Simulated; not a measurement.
# O7Y2Si2, PBE: a self-consistent calculation at fixed positions

Program: an electronic-structure code (development build), plane waves with its own PAW datasets. The cell is a known structure type with other elements put in, then strained and with its atoms displaced. It was generated, and needn't be a real material.

## Input

Lengths are in Å, energies in eV and positions fractional. Keys for the starting density, mixing and convergence are left out.

```yaml
crystal:
  lattice:
    - [3.373065, 4.408757, 0.001032]
    - [3.368918, -4.405583, -0.010939]
    - [1.079889, -0.005928, -4.742188]
  atoms:
    - { symbol: O, position: [0.410712, 0.058607, 0.829024] }
    - { symbol: O, position: [0.906403, 0.606704, 0.215898] }
    - { symbol: O, position: [0.604717, 0.933404, 0.190383] }
    - { symbol: O, position: [0.073649, 0.380229, 0.807586] }
    - { symbol: O, position: [0.0269, 0.012964, 0.507039] }
    - { symbol: O, position: [0.350015, 0.362573, 0.306703] }
    - { symbol: O, position: [0.61382, 0.611643, 0.713682] }
    - { symbol: "Y", position: [0.327158, 0.667736, 0.026905] }
    - { symbol: "Y", position: [0.688658, 0.332516, 0.021158] }
    - { symbol: Si, position: [0.25928, 0.239453, 0.595163] }
    - { symbol: Si, position: [0.778572, 0.780875, 0.398138] }
kpoints:
  mp_grid: { grid: [4, 4, 4], shift: [0.0, 0.0, 0.0] }
magnetization:
  spin_polarized: false
scf:
  occupations: { method: fermi_dirac }
  lower_state_search: "off"
hamiltonian:
  pseudopotentials: { kind: paw }
  xc: pbe
basis:
  ecutwfc: 420
```

## Result

- Free energy: -12954.7563 eV per cell, -1177.7051 eV per atom (its zero depends on the PAW datasets)
- Energy extrapolated to zero smearing: -12954.7563 eV per cell
- Valence electrons: 72
- k-points at the start of the run: 36
- Spin: not polarised

Electrons near each atom are the smooth valence density's integral over a sphere (radii in Å: O 0.95, Y 1.40, Si 1.40). The spheres may overlap, only waves up to 11 Å⁻¹ are summed, and the values aren't ionic charges.

| Atom | Electrons |
|---|---|
| O 1 | 5.76 |
| O 2 | 5.89 |
| O 3 | 5.81 |
| O 4 | 5.78 |
| O 5 | 5.83 |
| O 6 | 6.09 |
| O 7 | 5.87 |
| Y 8 | 9.30 |
| Y 9 | 9.30 |
| Si 10 | 6.82 |
| Si 11 | 5.82 |

Long-wave Fourier components of the smooth valence density, as the integral over the cell of the density times exp(-iG·r), in electrons:

| h k l | d, Å | Re | Im |
|---|---|---|---|
| 1 0 0 | 5.272 | -7.98 | -0.48 |
| 0 1 0 | 5.265 | -7.82 | -1.26 |
| 0 0 1 | 4.741 | 10.9 | -2.35 |
| 1 -1 0 | 4.407 | 2.14 | 0.45 |
| 0 1 1 | 3.889 | -3.03 | 1.09 |
| 1 0 1 | 3.885 | -5.18 | 1.63 |
| 1 1 0 | 3.286 | -5.21 | -2.23 |
| 1 0 -1 | 3.250 | -12.7 | 1.42 |
| 0 1 -1 | 3.244 | -11.3 | -0.29 |
| 1 -1 -1 | 3.232 | -18.2 | 0.28 |
| 1 -1 1 | 3.223 | -19.4 | 1.76 |
| 1 1 1 | 3.037 | 13.6 | 0.27 |
| 2 -1 0 | 2.684 | 9.10 | -2.64 |
| 1 -2 0 | 2.681 | 2.82 | 0.10 |

This state isn't known to be the ground state.
